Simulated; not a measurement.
# Tm2Cl6, PBE: a self-consistent calculation at fixed positions

Program: an electronic-structure code (development build), plane waves with its own PAW datasets. The cell is a known structure type with other elements put in, then strained and with its atoms displaced. It was generated, and needn't be a real material.

## Input

Lengths are in Å, energies in eV and positions fractional. Keys for the starting density, mixing and convergence are left out.

```yaml
crystal:
  lattice:
    - [7.373539, -0.012052, 0.003275]
    - [-3.697207, 6.390618, 0.004452]
    - [0.00188, 0.004038, 4.225772]
  atoms:
    - { symbol: Tm, position: [0.328893, 0.666713, 0.26505] }
    - { symbol: Tm, position: [0.679848, 0.331504, 0.755625] }
    - { symbol: Cl, position: [0.380414, 0.296531, 0.254194] }
    - { symbol: Cl, position: [0.09723, 0.382905, 0.749017] }
    - { symbol: Cl, position: [0.712726, 0.088224, 0.255439] }
    - { symbol: Cl, position: [0.616691, 0.692214, 0.750667] }
    - { symbol: Cl, position: [0.910613, 0.618172, 0.255898] }
    - { symbol: Cl, position: [0.290796, 0.919603, 0.785524] }
kpoints:
  mp_grid: { grid: [3, 3, 4], shift: [0.5, 0.0, 0.0] }
magnetization:
  spin_polarized: false
scf:
  occupations: { method: fermi_dirac }
  lower_state_search: "off"
hamiltonian:
  pseudopotentials: { kind: paw }
  xc: pbe
basis:
  ecutwfc: 420
```

## Result

- Free energy: -32314.6406 eV per cell, -4039.3301 eV per atom (its zero depends on the PAW datasets)
- Energy extrapolated to zero smearing: -32314.1224 eV per cell
- Valence electrons: 88
- k-points at the start of the run: 19
- Spin: not polarised

Electrons near each atom are the smooth valence density's integral over a sphere (radii in Å: Tm 1.40, Cl 1.28). The spheres may overlap, only waves up to 11 Å⁻¹ are summed, and the values aren't ionic charges.

| Atom | Electrons |
|---|---|
| Tm 1 | 20.59 |
| Tm 2 | 20.59 |
| Cl 3 | 6.17 |
| Cl 4 | 6.20 |
| Cl 5 | 6.20 |
| Cl 6 | 6.18 |
| Cl 7 | 6.20 |
| Cl 8 | 6.18 |

Long-wave Fourier components of the smooth valence density, as the integral over the cell of the density times exp(-iG·r), in electrons:

| h k l | d, Å | Re | Im |
|---|---|---|---|
| 1 -1 0 | 6.394 | -23.3 | 0.41 |
| 0 1 0 | 6.385 | -22.6 | -0.48 |
| 1 0 0 | 6.376 | -20.2 | 0.21 |
| 0 0 1 | 4.226 | -0.48 | -0.05 |
| 1 -2 0 | 3.692 | 23.3 | -1.70 |
| 2 -1 0 | 3.687 | 24.1 | -2.08 |
| 1 1 0 | 3.681 | 24.8 | -0.75 |
| 0 1 1 | 3.527 | 24.2 | -1.49 |
| 1 -1 -1 | 3.526 | -21.9 | -1.92 |
| 1 0 1 | 3.525 | -22.8 | 1.48 |
| 1 -1 1 | 3.525 | 21.7 | -2.98 |
| 0 1 -1 | 3.521 | -21.4 | -1.18 |
| 1 0 -1 | 3.520 | 23.2 | 0.35 |
| 2 -2 0 | 3.197 | -15.2 | 0.91 |

This state isn't known to be the ground state. Spin polarisation was switched off, and a magnetic state may lie much lower.
